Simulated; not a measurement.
# AlP, r2SCAN: a self-consistent calculation at fixed positions

Program: an electronic-structure code (development build), plane waves with its own PAW datasets. The cell is strained, with displaced atoms. It was generated, and needn't be a real material.

## Input

Lengths are in Å, energies in eV and positions fractional. Keys for the starting density, mixing and convergence are left out.

```yaml
crystal:
  lattice:
    - [-0.005984, 2.720022, 2.710103]
    - [2.715831, -0.001036, 2.705155]
    - [2.714721, 2.713963, 7.4e-05]
  atoms:
    - { symbol: Al, position: [0.004025, 0.999388, 0.001981] }
    - { symbol: P, position: [0.288037, 0.221625, 0.238534] }
kpoints:
  mp_grid: { grid: [6, 6, 6], shift: [0.0, 0.0, 0.0] }
magnetization:
  spin_polarized: false
scf:
  occupations: { method: fermi_dirac }
  lower_state_search: "off"
hamiltonian:
  pseudopotentials: { kind: paw }
  xc: r2scan
basis:
  ecutwfc: 500
```

## Result

- Free energy: -1300.9632 eV per cell, -650.4816 eV per atom (its zero depends on the PAW datasets)
- Energy extrapolated to zero smearing: -1300.9632 eV per cell
- Valence electrons: 8
- k-points at the start of the run: 112
- Spin: not polarised

Electrons near each atom are the smooth valence density's integral over a sphere (radii in Å: Al 1.40, P 1.39). The spheres may overlap, only waves up to 11 Å⁻¹ are summed, and the values aren't ionic charges.

| Atom | Electrons |
|---|---|
| Al 1 | 2.36 |
| P 2 | 4.84 |

Long-wave Fourier components of the smooth valence density, as the integral over the cell of the density times exp(-iG·r), in electrons:

| h k l | d, Å | Re | Im |
|---|---|---|---|
| 1 0 0 | 3.141 | 0.07 | -2.05 |
| 0 1 0 | 3.133 | 0.94 | -2.03 |
| 1 1 1 | 3.132 | 0.54 | 2.05 |
| 0 0 1 | 3.132 | 0.72 | -2.07 |
| 0 1 1 | 2.718 | -1.10 | -0.37 |
| 1 0 1 | 2.717 | -1.13 | 0.23 |
| 1 1 0 | 2.708 | -1.14 | 0.08 |
| 1 -1 0 | 1.924 | 0.03 | -0.06 |
| 1 0 -1 | 1.920 | 0.02 | -0.04 |
| 2 1 1 | 1.920 | 0.00 | -0.02 |
| 1 1 2 | 1.919 | 0.05 | 0.02 |
| 1 2 1 | 1.917 | 0.06 | 0.03 |
| 0 1 -1 | 1.916 | 0.08 | 0.02 |
| 1 -1 -1 | 1.641 | -0.27 | -0.14 |

This state isn't known to be the ground state.
